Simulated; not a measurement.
# S4Na2Cr2, r2SCAN +U: a self-consistent calculation at fixed positions

Program: an electronic-structure code (development build), plane waves with its own PAW datasets. The cell matches entry 1539842 of the Crystallography Open Database, at 0.994 times its volume per atom.

## Input

Lengths are in Å, energies in eV and positions fractional. Keys for the starting density, mixing and convergence are left out.

```yaml
crystal:
  lattice:
    - [0.0, 2.02228654, 13.01953365]
    - [-1.75135104, -1.01114327, 13.01953365]
    - [1.75135104, -1.01114327, 13.01953365]
  atoms:
    - { symbol: S, position: [0.132, 0.132, 0.132] }
    - { symbol: S, position: [0.632, 0.632, 0.632] }
    - { symbol: S, position: [0.368, 0.368, 0.368] }
    - { symbol: S, position: [0.868, 0.868, 0.868] }
    - { symbol: Na, position: [0.25, 0.25, 0.25] }
    - { symbol: Na, position: [0.75, 0.75, 0.75] }
    - { symbol: Cr, position: [0.0, 0.0, 0.0] }
    - { symbol: Cr, position: [0.5, 0.5, 0.5] }
kpoints:
  mp_grid: { grid: [6, 6, 6], shift: [0.0, 0.0, 0.0] }
magnetization:
  spin_polarized: true
scf:
  occupations: { method: fermi_dirac }
hamiltonian:
  pseudopotentials: { kind: paw }
  xc: r2scan
  hubbard:
    projectors: all-electron-ortho-atomic
    sites: [{ species: Cr, l: d, u_eff: 5.92 }]
basis:
  ecutwfc: 500
```

## Result

- Free energy: -13369.7083 eV per cell, -1671.2135 eV per atom (its zero depends on the PAW datasets)
- Energy extrapolated to zero smearing: -13369.7080 eV per cell
- Valence electrons: 70
- k-points at the start of the run: 112 (the crystal's symmetry wasn't imposed)
- Spin: collinear
- Total spin moment of the cell: about 0.0 μB

Electrons near each atom are the smooth valence density's integral over a sphere (radii in Å: S 1.32, Na 1.40, Cr 1.40). The spheres may overlap, only waves up to 11 Å⁻¹ are summed, and the values aren't ionic charges. The spin moments are the program's own, from other spheres that don't overlap.

| Atom | Electrons | Spin moment, μB |
|---|---|---|
| S 1 | 5.50 | -0.23 |
| S 2 | 5.50 | 0.23 |
| S 3 | 5.50 | 0.23 |
| S 4 | 5.50 | -0.23 |
| Na 5 | 8.36 | 0.00 |
| Na 6 | 8.36 | 0.00 |
| Cr 7 | 13.27 | -3.21 |
| Cr 8 | 13.27 | 3.21 |

Long-wave Fourier components of the smooth valence density, as its integral over the cell times exp(-iG·r), in electrons:

| h k l | d, Å | Re | Im |
|---|---|---|---|
| 2 2 2 | 6.510 | 14.0 | 0.00 |
| 4 4 4 | 3.255 | 22.7 | 0.00 |
| 0 1 1 | 2.998 | 4.37 | 0.00 |
| 1 1 0 | 2.998 | 4.37 | 0.00 |
| 1 0 1 | 2.998 | 4.37 | 0.00 |
| 2 1 1 | 2.897 | 21.4 | 0.00 |
| 1 2 1 | 2.897 | 21.4 | 0.00 |
| 1 1 2 | 2.897 | 21.4 | 0.00 |
| 2 3 3 | 2.577 | 36.5 | 0.00 |
| 3 3 2 | 2.577 | 36.5 | 0.00 |
| 3 2 3 | 2.577 | 36.5 | 0.00 |
| 4 3 3 | 2.396 | 1.04 | 0.00 |
| 3 4 3 | 2.396 | 1.04 | 0.00 |
| 3 3 4 | 2.396 | 1.04 | 0.00 |

This state isn't known to be the ground state.
